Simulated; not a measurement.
# H2, PBE: a self-consistent calculation at fixed positions

Program: an electronic-structure code (development build), plane waves with its own PAW datasets. The system is an isolated atom, molecule or cluster in a periodic box.

## Input

Lengths are in Å, energies in eV and positions fractional. Keys for the starting density, mixing and convergence are left out.

```yaml
crystal:
  lattice:
    - [9.300396, 0.0, 0.0]
    - [0.0, 8.278882, 0.0]
    - [0.0, 0.0, 8.080039]
  atoms:
    - { symbol: H, position: [0.536305427, 0.508219354, 0.504561711], spin: 2.0 }
    - { symbol: H, position: [0.463694573, 0.491780646, 0.495438289] }
kpoints:
  mp_grid: { grid: [1, 1, 1], shift: [0.0, 0.0, 0.0] }
magnetization:
  spin_polarized: true
scf:
  occupations: { method: gaussian, width: 0.0163 }
hamiltonian:
  pseudopotentials: { kind: paw }
  xc: pbe
basis:
  ecutwfc: 420
```

## Result

- Free energy: -31.6800 eV per cell, -15.8400 eV per atom (its zero depends on the PAW datasets)
- Energy extrapolated to zero smearing: -31.6800 eV per cell
- Valence electrons: 2
- k-points at the start of the run: 1
- Spin: collinear, with every site's spin moment under 0.01 μB

Electrons near each atom are the smooth valence density's integral over a sphere (radii in Å: H 0.66). The spheres may overlap, only waves up to 11 Å⁻¹ are summed, and the values aren't ionic charges.

| Atom | Electrons |
|---|---|
| H 1 | 0.84 |
| H 2 | 0.84 |

Long-wave Fourier components of the smooth valence density, as its integral over the cell times exp(-iG·r), in electrons:

| h k l | d, Å | Re | Im |
|---|---|---|---|
| 1 0 0 | 9.300 | -1.88 | 0.00 |
| 0 1 0 | 8.279 | -1.88 | 0.00 |
| 0 0 1 | 8.080 | -1.88 | 0.00 |
| 1 1 0 | 6.184 | 1.76 | 0.00 |
| 1 -1 0 | 6.184 | 1.78 | 0.00 |
| 1 0 1 | 6.100 | 1.76 | 0.00 |
| 1 0 -1 | 6.100 | 1.77 | 0.00 |
| 0 1 1 | 5.782 | 1.77 | 0.00 |
| 0 1 -1 | 5.782 | 1.77 | 0.00 |
| 1 1 1 | 4.911 | -1.65 | 0.00 |
| 1 1 -1 | 4.911 | -1.66 | 0.00 |
| 1 -1 1 | 4.911 | -1.67 | 0.00 |
| 1 -1 -1 | 4.911 | -1.68 | 0.00 |
| 2 0 0 | 4.650 | 1.57 | 0.00 |

This state isn't known to be the ground state.
